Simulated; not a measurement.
# Pb2Ti2O6, r2SCAN +U: a self-consistent calculation at fixed positions

Program: an electronic-structure code (development build), plane waves with its own PAW datasets. The cell matches entry 2107533 of the Crystallography Open Database, at 1.004 times its volume per atom.

## Input

Lengths are in Å, energies in eV and positions fractional. Keys for the starting density, mixing and convergence are left out.

```yaml
crystal:
  lattice:
    - [3.97535841, 3.97535841, 0.0]
    - [3.97535841, -3.97535841, 0.0]
    - [0.0, 0.0, 3.97535841]
  atoms:
    - { symbol: Pb, position: [0.0, 0.0, 0.0] }
    - { symbol: Pb, position: [0.5, 0.5, 0.0] }
    - { symbol: Ti, position: [0.0, 0.5, 0.5] }
    - { symbol: Ti, position: [0.5, 0.0, 0.5] }
    - { symbol: O, position: [0.25, 0.75, 0.5] }
    - { symbol: O, position: [0.75, 0.25, 0.5] }
    - { symbol: O, position: [0.25, 0.25, 0.5] }
    - { symbol: O, position: [0.75, 0.75, 0.5] }
    - { symbol: O, position: [0.0, 0.5, 0.0] }
    - { symbol: O, position: [0.5, 0.0, 0.0] }
kpoints:
  mp_grid: { grid: [3, 3, 5], shift: [0.0, 0.0, 0.0] }
magnetization:
  spin_polarized: false
scf:
  occupations: { method: fermi_dirac }
hamiltonian:
  pseudopotentials: { kind: paw }
  xc: r2scan
  hubbard:
    projectors: all-electron-ortho-atomic
    sites: [{ species: Ti, l: d, u_eff: 2.86 }]
basis:
  ecutwfc: 500
```

## Result

- Free energy: -32266.7179 eV per cell, -3226.6718 eV per atom (its zero depends on the PAW datasets)
- Energy extrapolated to zero smearing: -32266.7179 eV per cell
- Valence electrons: 88
- k-points at the start of the run: 9
- Spin: not polarised

Electrons near each atom are the smooth valence density's integral over a sphere (radii in Å: Pb 1.40, Ti 1.40, O 0.95). The spheres may overlap, only waves up to 11 Å⁻¹ are summed, and the values aren't ionic charges.

| Atom | Electrons |
|---|---|
| Pb 1 | 11.76 |
| Pb 2 | 11.76 |
| Ti 3 | 11.62 |
| Ti 4 | 11.62 |
| O 5 | 5.73 |
| O 6 | 5.73 |
| O 7 | 5.73 |
| O 8 | 5.73 |
| O 9 | 5.73 |
| O 10 | 5.73 |

Eigenvalues of the Hubbard occupation matrices (for one spin):

- Ti 3 3d: 0.16 0.16 0.16 0.29 0.29
- Ti 4 3d: 0.16 0.16 0.16 0.29 0.29

Long-wave Fourier components of the smooth valence density, as its integral over the cell times exp(-iG·r), in electrons:

| h k l | d, Å | Re | Im |
|---|---|---|---|
| 1 1 0 | 3.975 | -8.60 | 0.00 |
| 1 -1 0 | 3.975 | -8.60 | 0.00 |
| 0 0 1 | 3.975 | -8.60 | 0.00 |
| 0 2 0 | 2.811 | 18.6 | 0.00 |
| 1 1 1 | 2.811 | 18.6 | 0.00 |
| 1 1 -1 | 2.811 | 18.6 | 0.00 |
| 1 -1 1 | 2.811 | 18.6 | 0.00 |
| 1 -1 -1 | 2.811 | 18.6 | 0.00 |
| 2 0 0 | 2.811 | 18.6 | 0.00 |
| 0 2 1 | 2.295 | 21.4 | 0.00 |
| 0 2 -1 | 2.295 | 21.4 | 0.00 |
| 2 0 1 | 2.295 | 21.4 | 0.00 |
| 2 0 -1 | 2.295 | 21.4 | 0.00 |
| 2 2 0 | 1.988 | 36.1 | 0.00 |

This state isn't known to be the ground state.
